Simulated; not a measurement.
# Au2Sb2Ba2, a composed functional: a self-consistent calculation at fixed positions

Program: an electronic-structure code (development build), plane waves with its own PAW datasets. The cell is a known structure type with other elements put in, at an estimated volume. It was generated, and needn't be a real material.

## Input

Lengths are in Å, energies in eV and positions fractional. Keys for the starting density, mixing and convergence are left out.

```yaml
crystal:
  lattice:
    - [2.400843, 4.158378, 0.0]
    - [-2.400843, 4.158378, 0.0]
    - [0.0, 0.0, 9.110001]
  atoms:
    - { symbol: Au, position: [0.0, 0.0, 0.0] }
    - { symbol: Au, position: [0.0, 0.0, 0.5] }
    - { symbol: Sb, position: [0.3333, 0.3334, 0.75] }
    - { symbol: Sb, position: [0.6666, 0.6667, 0.25] }
    - { symbol: Ba, position: [0.3333, 0.3334, 0.25] }
    - { symbol: Ba, position: [0.6666, 0.6667, 0.75] }
kpoints:
  mp_grid: { grid: [4, 4, 2], shift: [0.0, 0.0, 0.0] }
magnetization:
  spin_polarized: false
scf:
  occupations: { method: cold, width: 0.0179 }
  lower_state_search: "off"
hamiltonian:
  pseudopotentials: { kind: paw }
  xc: { exchange: { rpbe: 0.28, slater: 0.72 }, correlation: lyp }
basis:
  ecutwfc: 420
```

## Result

- Free energy: -49957.0504 eV per cell, -8326.1751 eV per atom (its zero depends on the PAW datasets)
- Energy extrapolated to zero smearing: -49957.0503 eV per cell
- Valence electrons: 88
- k-points at the start of the run: 14
- Spin: not polarised

Electrons near each atom are the smooth valence density's integral over a sphere (radii in Å: Au 1.40, Sb 1.40, Ba 1.40). The spheres may overlap, only waves up to 11 Å⁻¹ are summed, and the values aren't ionic charges.

| Atom | Electrons |
|---|---|
| Au 1 | 17.67 |
| Au 2 | 17.67 |
| Sb 3 | 13.29 |
| Sb 4 | 13.29 |
| Ba 5 | 7.62 |
| Ba 6 | 7.62 |

Long-wave Fourier components of the smooth valence density, as its integral over the cell times exp(-iG·r), in electrons:

| h k l | d, Å | Re | Im |
|---|---|---|---|
| 0 0 2 | 4.555 | -4.74 | 0.00 |
| 0 1 0 | 4.158 | 12.8 | 0.01 |
| 1 0 0 | 4.158 | 12.8 | -0.01 |
| 1 1 0 | 4.158 | 12.8 | 0.00 |
| 0 1 1 | 3.783 | 9.78 | 0.00 |
| 0 1 -1 | 3.783 | -9.78 | 0.00 |
| 1 0 1 | 3.783 | 9.78 | 0.00 |
| 1 0 -1 | 3.783 | -9.78 | 0.00 |
| 1 1 1 | 3.783 | -9.79 | 0.00 |
| 1 1 -1 | 3.783 | 9.79 | 0.00 |
| 0 1 2 | 3.071 | 36.5 | 0.00 |
| 0 1 -2 | 3.071 | 36.5 | 0.00 |
| 1 0 2 | 3.071 | 36.5 | 0.00 |
| 1 0 -2 | 3.071 | 36.5 | 0.00 |

This state isn't known to be the ground state.
